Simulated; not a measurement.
# Cu4Na4Te4, a composed functional: a self-consistent calculation at fixed positions

Program: an electronic-structure code (development build), plane waves with its own PAW datasets. The cell is strained, with displaced atoms. It was generated, and needn't be a real material.

## Input

Lengths are in Å, energies in eV and positions fractional. Keys for the starting density, mixing and convergence are left out.

```yaml
crystal:
  lattice:
    - [4.43091, -0.022127, -7.175459]
    - [0.009361, 4.441668, 0.019398]
    - [4.405815, 0.040849, 7.16]
  atoms:
    - { symbol: Cu, position: [0.140105, 0.255363, 0.638645] }
    - { symbol: Cu, position: [0.620081, 0.260913, 0.121033] }
    - { symbol: Cu, position: [0.379273, 0.771749, 0.868696] }
    - { symbol: Cu, position: [0.874796, 0.726648, 0.375033] }
    - { symbol: Na, position: [0.034764, 0.241287, 0.214495] }
    - { symbol: Na, position: [0.538883, 0.24329, 0.707839] }
    - { symbol: Na, position: [0.463029, 0.76065, 0.279863] }
    - { symbol: Na, position: [0.939814, 0.759618, 0.774658] }
    - { symbol: Te, position: [0.265293, 0.224909, 0.991145] }
    - { symbol: Te, position: [0.763316, 0.250711, 0.493071] }
    - { symbol: Te, position: [0.225973, 0.738603, 0.495885] }
    - { symbol: Te, position: [0.716986, 0.740032, 0.004552] }
kpoints:
  mp_grid: { grid: [3, 4, 3], shift: [0.5, 0.0, 0.5] }
magnetization:
  spin_polarized: false
scf:
  occupations: { method: gaussian, width: 0.0365 }
  lower_state_search: "off"
hamiltonian:
  pseudopotentials: { kind: paw }
  xc: { exchange: { rpw86: 0.15, slater: 0.85 }, correlation: vwn5 }
basis:
  ecutwfc: 420
```

## Result

- Free energy: -59667.2863 eV per cell, -4972.2739 eV per atom (its zero depends on the PAW datasets)
- Energy extrapolated to zero smearing: -59667.2863 eV per cell
- Valence electrons: 176
- k-points at the start of the run: 19
- Spin: not polarised

Electrons near each atom are the smooth valence density's integral over a sphere (radii in Å: Cu 1.40, Na 1.40, Te 1.40). The spheres may overlap, only waves up to 11 Å⁻¹ are summed, and the values aren't ionic charges.

| Atom | Electrons |
|---|---|
| Cu 1 | 18.39 |
| Cu 2 | 18.45 |
| Cu 3 | 18.47 |
| Cu 4 | 18.41 |
| Na 5 | 8.30 |
| Na 6 | 8.30 |
| Na 7 | 8.32 |
| Na 8 | 8.26 |
| Te 9 | 14.22 |
| Te 10 | 14.17 |
| Te 11 | 14.19 |
| Te 12 | 14.25 |

Long-wave Fourier components of the smooth valence density, as the integral over the cell of the density times exp(-iG·r), in electrons:

| h k l | d, Å | Re | Im |
|---|---|---|---|
| 1 0 0 | 7.534 | -3.32 | 0.04 |
| 0 0 1 | 7.510 | 0.31 | 1.22 |
| 1 0 -1 | 7.168 | -66.0 | 1.00 |
| 0 1 0 | 4.441 | 0.06 | -0.21 |
| 1 0 1 | 4.418 | -4.88 | -0.87 |
| 2 0 -1 | 4.209 | 4.40 | 0.78 |
| 1 0 -2 | 4.197 | -2.38 | 0.90 |
| 0 1 1 | 3.837 | 6.04 | 2.12 |
| 1 -1 0 | 3.828 | -0.64 | -5.46 |
| 1 1 0 | 3.825 | -5.16 | -4.90 |
| 0 1 -1 | 3.809 | 3.18 | -5.07 |
| 1 -1 -1 | 3.790 | 22.1 | -2.63 |
| 2 0 0 | 3.767 | -19.6 | -1.80 |
| 1 1 -1 | 3.761 | -16.9 | -3.82 |

This state isn't known to be the ground state.
